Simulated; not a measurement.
# S2Ag2Co2, a composed functional: a self-consistent calculation at fixed positions

Program: an electronic-structure code (development build), plane waves with its own PAW datasets. The cell is a known structure type with other elements put in, at an estimated volume. It was generated, and needn't be a real material.

## Input

Lengths are in Å, energies in eV and positions fractional. Keys for the starting density, mixing and convergence are left out.

```yaml
crystal:
  lattice:
    - [1.994546, 3.271841, 0.0]
    - [1.994546, -3.271841, 0.0]
    - [0.0, 0.0, -7.850454]
  atoms:
    - { symbol: S, position: [0.8, 0.2, 0.75] }
    - { symbol: S, position: [0.2, 0.8, 0.25] }
    - { symbol: Ag, position: [0.0, 0.0, 0.0] }
    - { symbol: Ag, position: [0.0, 0.0, 0.5] }
    - { symbol: Co, position: [0.46, 0.54, 0.75], spin: 3.0 }
    - { symbol: Co, position: [0.54, 0.46, 0.25], spin: -3.0 }
kpoints:
  mp_grid: { grid: [3, 3, 1], shift: [0, 0, 0] }
magnetization:
  spin_polarized: true
scf:
  occupations: { method: fermi_dirac, width: 0.1335 }
hamiltonian:
  pseudopotentials: { kind: paw }
  xc: { preset: r2scan0, exx: 0.317 }
basis:
  ecutwfc: 500
```

## Result

The hybrid ran on the mesh above. Its free energy and density were then corrected to a 5×5×3 mesh, by adding the change that an r2SCAN run showed between the two meshes.

- Free energy: -27275.6567 eV per cell, -4545.9428 eV per atom (its zero depends on the PAW datasets)
- Valence electrons: 84
- k-points at the start of the run: 4
- Spin: collinear
- Total spin moment of the cell: about 0.2 μB

Electrons near each atom are the smooth valence density's integral over a sphere (radii in Å: S 1.32, Ag 1.40, Co 1.39). The spheres may overlap, only waves up to 11 Å⁻¹ are summed, and the values aren't ionic charges. The spin moments are the program's own, from other spheres that don't overlap.

| Atom | Electrons | Spin moment, μB |
|---|---|---|
| S 1 | 5.71 | 0.05 |
| S 2 | 5.71 | -0.06 |
| Ag 3 | 18.21 | 0.01 |
| Ag 4 | 18.21 | 0.01 |
| Co 5 | 16.72 | 1.93 |
| Co 6 | 16.72 | -1.94 |

Long-wave Fourier components of the smooth valence density, as its integral over the cell times exp(-iG·r), in electrons:

| h k l | d, Å | Re | Im |
|---|---|---|---|
| 0 0 2 | 3.925 | -5.97 | 0.00 |
| 0 1 0 | 3.406 | 3.50 | 0.00 |
| 1 0 0 | 3.406 | 3.50 | 0.00 |
| 1 -1 0 | 3.272 | 45.0 | 0.00 |
| 0 1 1 | 3.125 | -1.05 | 0.00 |
| 0 1 -1 | 3.125 | 1.05 | 0.00 |
| 1 0 1 | 3.125 | 1.05 | 0.00 |
| 1 0 -1 | 3.125 | -1.05 | 0.00 |
| 1 -1 1 | 3.020 | -15.3 | 0.00 |
| 1 -1 -1 | 3.020 | 15.3 | 0.00 |
| 0 1 2 | 2.573 | 43.6 | 0.00 |
| 0 1 -2 | 2.573 | 43.6 | 0.00 |
| 1 0 2 | 2.573 | 43.6 | 0.00 |
| 1 0 -2 | 2.573 | 43.6 | 0.00 |

This state isn't known to be the ground state. A hybrid can settle in a wrong state on a partly filled d or f shell, so these values are doubtful.
